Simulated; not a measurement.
# Ta2V4, a composed functional: a self-consistent calculation at fixed positions

Program: an electronic-structure code (development build), plane waves with its own PAW datasets. The cell is strained, with displaced atoms. It was generated, and needn't be a real material.

## Input

Lengths are in Å, energies in eV and positions fractional. Keys for the starting density, mixing and convergence are left out.

```yaml
crystal:
  lattice:
    - [-0.023432, 3.676776, 3.680219]
    - [3.678543, -0.048283, 3.70507]
    - [3.649715, 3.672799, -0.019455]
  atoms:
    - { symbol: Ta, position: [0.008623, 0.964596, 0.019132] }
    - { symbol: Ta, position: [0.244749, 0.260145, 0.249409] }
    - { symbol: V, position: [0.616937, 0.652146, 0.623333] }
    - { symbol: V, position: [0.143477, 0.623697, 0.608869] }
    - { symbol: V, position: [0.629886, 0.626887, 0.123175] }
    - { symbol: V, position: [0.637303, 0.113697, 0.618612] }
kpoints:
  mp_grid: { grid: [4, 4, 4], shift: [0.0, 0.5, 0.0] }
magnetization:
  spin_polarized: false
scf:
  occupations: { method: fermi_dirac }
  lower_state_search: "off"
hamiltonian:
  pseudopotentials: { kind: paw }
  xc: { exchange: slater, correlation: pbe }
basis:
  ecutwfc: 420
```

## Result

- Free energy: -30540.4374 eV per cell, -5090.0729 eV per atom (its zero depends on the PAW datasets)
- Energy extrapolated to zero smearing: -30540.3029 eV per cell
- Valence electrons: 78
- k-points at the start of the run: 32
- Spin: not polarised

Electrons near each atom are the smooth valence density's integral over a sphere (radii in Å: Ta 1.40, V 1.40). The spheres may overlap, only waves up to 11 Å⁻¹ are summed, and the values aren't ionic charges.

| Atom | Electrons |
|---|---|
| Ta 1 | 10.96 |
| Ta 2 | 10.93 |
| V 3 | 12.38 |
| V 4 | 12.35 |
| V 5 | 12.35 |
| V 6 | 12.33 |

Long-wave Fourier components of the smooth valence density, as its integral over the cell times exp(-iG·r), in electrons:

| h k l | d, Å | Re | Im |
|---|---|---|---|
| 0 1 0 | 4.303 | -4.36 | 9.19 |
| 1 0 0 | 4.264 | -5.59 | 4.53 |
| 0 0 1 | 4.258 | -6.45 | 3.27 |
| 1 1 1 | 4.228 | -4.46 | -5.80 |
| 1 1 0 | 3.702 | -0.58 | 1.64 |
| 1 0 1 | 3.699 | 0.43 | -1.69 |
| 0 1 1 | 3.676 | -1.56 | 1.43 |
| 0 1 -1 | 2.632 | 10.4 | -0.65 |
| 1 -1 0 | 2.626 | 10.6 | 2.57 |
| 1 2 1 | 2.610 | 10.8 | 1.90 |
| 1 0 -1 | 2.607 | 10.8 | 1.85 |
| 2 1 1 | 2.601 | 10.7 | 0.57 |
| 1 1 2 | 2.589 | 10.6 | 1.62 |
| 1 -1 1 | 2.245 | 11.7 | -16.6 |

This state isn't known to be the ground state.
